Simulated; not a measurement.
# PbTiO3, a composed functional: a self-consistent calculation at fixed positions

Program: an electronic-structure code (development build), plane waves with its own PAW datasets. The cell matches entry 2107529 of the Crystallography Open Database, at 1.018 times its volume per atom.

## Input

Lengths are in Å, energies in eV and positions fractional. Keys for the starting density, mixing and convergence are left out.

```yaml
crystal:
  lattice:
    - [3.98676411, 0.0, 0.0]
    - [0.0, 3.98676411, 0.0]
    - [0.0, 0.0, 3.98676411]
  atoms:
    - { symbol: Pb, position: [0.0, 0.0, 0.0] }
    - { symbol: Ti, position: [0.5, 0.5, 0.5], spin: 1.0 }
    - { symbol: O, position: [0.0, 0.5, 0.5] }
    - { symbol: O, position: [0.5, 0.0, 0.5] }
    - { symbol: O, position: [0.5, 0.5, 0.0] }
kpoints:
  mp_grid: { grid: [3, 3, 3], shift: [0, 0, 0] }
magnetization:
  spin_polarized: true
scf:
  occupations: { method: fermi_dirac }
hamiltonian:
  pseudopotentials: { kind: paw }
  xc: { exchange: pbe, correlation: pbe, exx: { coeff: 0.307 } }
basis:
  ecutwfc: 420
```

## Result

The hybrid ran on the mesh above. Its free energy and density were then corrected to a 5×5×5 mesh, by adding the change that a PBE run showed between the two meshes.

- Free energy: -16112.2141 eV per cell, -3222.4428 eV per atom (its zero depends on the PAW datasets)
- Valence electrons: 44
- k-points at the start of the run: 4
- Spin: collinear, with every site's spin moment under 0.01 μB

Electrons near each atom are the smooth valence density's integral over a sphere (radii in Å: Pb 1.40, Ti 1.40, O 0.95). The spheres may overlap, only waves up to 11 Å⁻¹ are summed, and the values aren't ionic charges.

| Atom | Electrons |
|---|---|
| Pb 1 | 11.71 |
| Ti 2 | 11.58 |
| O 3 | 5.73 |
| O 4 | 5.73 |
| O 5 | 5.73 |

Long-wave Fourier components of the smooth valence density, as its integral over the cell times exp(-iG·r), in electrons:

| h k l | d, Å | Re | Im |
|---|---|---|---|
| 0 0 1 | 3.987 | -4.31 | 0.00 |
| 0 1 0 | 3.987 | -4.31 | 0.00 |
| 1 0 0 | 3.987 | -4.31 | 0.00 |
| 0 1 1 | 2.819 | 9.31 | 0.00 |
| 0 1 -1 | 2.819 | 9.31 | 0.00 |
| 1 0 1 | 2.819 | 9.31 | 0.00 |
| 1 0 -1 | 2.819 | 9.31 | 0.00 |
| 1 1 0 | 2.819 | 9.31 | 0.00 |
| 1 -1 0 | 2.819 | 9.31 | 0.00 |
| 1 1 1 | 2.302 | 10.8 | 0.00 |
| 1 1 -1 | 2.302 | 10.8 | 0.00 |
| 1 -1 1 | 2.302 | 10.8 | 0.00 |
| 1 -1 -1 | 2.302 | 10.8 | 0.00 |
| 0 0 2 | 1.993 | 18.1 | 0.00 |

This state isn't known to be the ground state.
